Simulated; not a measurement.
# Cu2Mg4, r2SCAN: a self-consistent calculation at fixed positions

Program: an electronic-structure code (development build), plane waves with its own PAW datasets. The cell is a known structure type with other elements put in, then strained and with its atoms displaced. It was generated, and needn't be a real material.

## Input

Lengths are in Å, energies in eV and positions fractional. Keys for the starting density, mixing and convergence are left out.

```yaml
crystal:
  lattice:
    - [0.028715, 3.895846, 3.835768]
    - [3.898591, 0.008053, 3.856429]
    - [3.794824, 3.812741, 0.11182]
  atoms:
    - { symbol: Cu, position: [0.000741, 0.013959, 0.976062] }
    - { symbol: Cu, position: [0.229175, 0.283747, 0.23792] }
    - { symbol: Mg, position: [0.62491, 0.610293, 0.620747] }
    - { symbol: Mg, position: [0.127022, 0.622567, 0.630158] }
    - { symbol: Mg, position: [0.64764, 0.614305, 0.0987] }
    - { symbol: Mg, position: [0.631558, 0.123214, 0.606818] }
kpoints:
  mp_grid: { grid: [4, 4, 4], shift: [0.5, 0.5, 0.5] }
magnetization:
  spin_polarized: false
scf:
  occupations: { method: methfessel_paxton, width: 0.0682 }
  lower_state_search: "off"
hamiltonian:
  pseudopotentials: { kind: paw }
  xc: r2scan
basis:
  ecutwfc: 500
```

## Result

- Free energy: -20965.2190 eV per cell, -3494.2032 eV per atom (its zero depends on the PAW datasets)
- Energy extrapolated to zero smearing: -20965.2191 eV per cell
- Valence electrons: 78
- k-points at the start of the run: 32
- Spin: not polarised

Electrons near each atom are the smooth valence density's integral over a sphere (radii in Å: Cu 1.40, Mg 1.40). The spheres may overlap, only waves up to 11 Å⁻¹ are summed, and the values aren't ionic charges.

| Atom | Electrons |
|---|---|
| Cu 1 | 18.15 |
| Cu 2 | 18.16 |
| Mg 3 | 9.11 |
| Mg 4 | 9.13 |
| Mg 5 | 9.16 |
| Mg 6 | 9.11 |

Long-wave Fourier components of the smooth valence density, as its integral over the cell times exp(-iG·r), in electrons:

| h k l | d, Å | Re | Im |
|---|---|---|---|
| 1 1 1 | 4.473 | 5.22 | 5.83 |
| 0 1 0 | 4.459 | 0.48 | -7.10 |
| 1 0 0 | 4.427 | 8.24 | -4.00 |
| 0 0 1 | 4.300 | 6.36 | -2.09 |
| 1 0 1 | 3.849 | 1.14 | -0.95 |
| 0 1 1 | 3.830 | -1.88 | 2.96 |
| 1 1 0 | 3.788 | 0.33 | -0.13 |
| 1 -1 0 | 2.743 | 27.0 | 4.37 |
| 1 2 1 | 2.742 | 27.8 | -4.53 |
| 2 1 1 | 2.733 | 27.9 | 1.90 |
| 1 1 2 | 2.688 | 27.5 | 2.08 |
| 0 1 -1 | 2.667 | 26.7 | -5.06 |
| 1 0 -1 | 2.647 | 27.6 | -0.70 |
| 0 2 1 | 2.339 | 25.7 | 20.7 |

This state isn't known to be the ground state.
